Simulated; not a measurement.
# LiClO4Bi2, PBE: a self-consistent calculation at fixed positions

Program: an electronic-structure code (development build), plane waves with its own PAW datasets. The cell is a known structure type with other elements put in, at an estimated volume, with no exact symmetry. It was generated, and needn't be a real material.

## Input

Lengths are in Å, energies in eV and positions fractional. Keys for the starting density, mixing and convergence are left out.

```yaml
crystal:
  lattice:
    - [3.84738976, -0.01789021, -0.02352574]
    - [-0.01789021, 3.96165809, 0.06322747]
    - [-0.05430268, 0.14594252, 8.8439956]
  atoms:
    - { symbol: Li, position: [0.983388, 0.986112, 0.984991] }
    - { symbol: Cl, position: [0.000604, 0.04161, 0.487792] }
    - { symbol: O, position: [0.489909, 0.057963, 0.849016] }
    - { symbol: O, position: [0.949838, 0.560429, 0.844474] }
    - { symbol: O, position: [0.49515, 0.069945, 0.146151] }
    - { symbol: O, position: [0.965885, 0.425551, 0.150632] }
    - { symbol: Bi, position: [0.560454, 0.467541, 0.716913] }
    - { symbol: Bi, position: [0.550638, 0.477114, 0.300217] }
kpoints:
  mp_grid: { grid: [5, 5, 2], shift: [0.5, 0.5, 0.5] }
magnetization:
  spin_polarized: false
scf:
  occupations: { method: fermi_dirac }
  lower_state_search: "off"
hamiltonian:
  pseudopotentials: { kind: paw }
  xc: pbe
basis:
  ecutwfc: 420
```

## Result

- Free energy: -28342.6667 eV per cell, -3542.8333 eV per atom (its zero depends on the PAW datasets)
- Energy extrapolated to zero smearing: -28342.5478 eV per cell
- Valence electrons: 64
- k-points at the start of the run: 25
- Spin: not polarised

Electrons near each atom are the smooth valence density's integral over a sphere (radii in Å: Li 1.40, Cl 1.28, O 0.95, Bi 1.40). The spheres may overlap, only waves up to 11 Å⁻¹ are summed, and the values aren't ionic charges.

| Atom | Electrons |
|---|---|
| Li 1 | 2.68 |
| Cl 2 | 6.20 |
| O 3 | 5.56 |
| O 4 | 5.63 |
| O 5 | 5.42 |
| O 6 | 5.46 |
| Bi 7 | 13.10 |
| Bi 8 | 12.72 |

Long-wave Fourier components of the smooth valence density, as its integral over the cell times exp(-iG·r), in electrons:

| h k l | d, Å | Re | Im |
|---|---|---|---|
| 0 0 1 | 8.840 | 2.92 | 0.40 |
| 0 0 2 | 4.420 | -17.7 | 3.04 |
| 0 1 0 | 3.960 | -12.7 | -8.81 |
| 1 0 0 | 3.847 | -11.9 | 8.94 |
| 0 1 1 | 3.658 | -0.26 | -0.81 |
| 0 1 -1 | 3.571 | 5.92 | -0.17 |
| 1 0 -1 | 3.543 | 2.73 | 0.17 |
| 1 0 1 | 3.512 | 0.97 | -0.45 |
| 0 1 2 | 2.998 | 15.1 | 2.03 |
| 0 0 3 | 2.947 | -7.46 | -2.72 |
| 1 0 -2 | 2.919 | 17.5 | -4.33 |
| 0 1 -2 | 2.903 | 21.6 | 3.03 |
| 1 0 2 | 2.885 | 16.2 | -5.44 |
| 1 -1 0 | 2.772 | 2.48 | -11.6 |

This state isn't known to be the ground state.
